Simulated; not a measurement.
# Nb4Er2, PBE: a self-consistent calculation at fixed positions

Program: an electronic-structure code (development build), plane waves with its own PAW datasets. The cell is a known structure type with other elements put in, then strained and with its atoms displaced. It was generated, and needn't be a real material.

## Input

Lengths are in Å, energies in eV and positions fractional. Keys for the starting density, mixing and convergence are left out.

```yaml
crystal:
  lattice:
    - [-0.022242, 4.073074, 4.098062]
    - [4.010517, 0.000458, 4.075363]
    - [4.054366, 4.094223, -0.043391]
  atoms:
    - { symbol: Nb, position: [0.630928, 0.621118, 0.621675] }
    - { symbol: Nb, position: [0.133208, 0.624652, 0.629048] }
    - { symbol: Nb, position: [0.626592, 0.623275, 0.135355] }
    - { symbol: Nb, position: [0.624468, 0.135032, 0.615232] }
    - { symbol: Er, position: [0.009264, 0.997313, 0.99613] }
    - { symbol: Er, position: [0.25195, 0.253384, 0.254333] }
kpoints:
  mp_grid: { grid: [4, 4, 4], shift: [0.5, 0.5, 0.0] }
magnetization:
  spin_polarized: false
scf:
  occupations: { method: fermi_dirac }
  lower_state_search: "off"
hamiltonian:
  pseudopotentials: { kind: paw }
  xc: pbe
basis:
  ecutwfc: 420
```

## Result

- Free energy: -42379.4867 eV per cell, -7063.2478 eV per atom (its zero depends on the PAW datasets)
- Energy extrapolated to zero smearing: -42378.8281 eV per cell
- Valence electrons: 96
- k-points at the start of the run: 32
- Spin: not polarised

Electrons near each atom are the smooth valence density's integral over a sphere (radii in Å: Nb 1.40, Er 1.40). The spheres may overlap, only waves up to 11 Å⁻¹ are summed, and the values aren't ionic charges.

| Atom | Electrons |
|---|---|
| Nb 1 | 11.42 |
| Nb 2 | 11.40 |
| Nb 3 | 11.40 |
| Nb 4 | 11.42 |
| Er 5 | 20.01 |
| Er 6 | 20.01 |

Long-wave Fourier components of the smooth valence density, as its integral over the cell times exp(-iG·r), in electrons:

| h k l | d, Å | Re | Im |
|---|---|---|---|
| 0 0 1 | 4.751 | 2.87 | -4.66 |
| 1 0 0 | 4.718 | 3.93 | -5.36 |
| 1 1 1 | 4.684 | 4.38 | 4.97 |
| 0 1 0 | 4.683 | 3.15 | -4.65 |
| 1 1 0 | 4.108 | 0.89 | -0.16 |
| 1 0 1 | 4.083 | 1.84 | 0.06 |
| 0 1 1 | 4.043 | 0.71 | 1.53 |
| 1 0 -1 | 2.905 | 28.5 | -1.91 |
| 0 1 -1 | 2.903 | 28.6 | 0.49 |
| 2 1 1 | 2.889 | 28.4 | -1.55 |
| 1 1 2 | 2.881 | 28.3 | -0.73 |
| 1 -1 0 | 2.865 | 28.3 | -1.54 |
| 1 2 1 | 2.858 | 28.1 | -1.77 |
| 1 1 -1 | 2.488 | 19.9 | -21.2 |

This state isn't known to be the ground state.
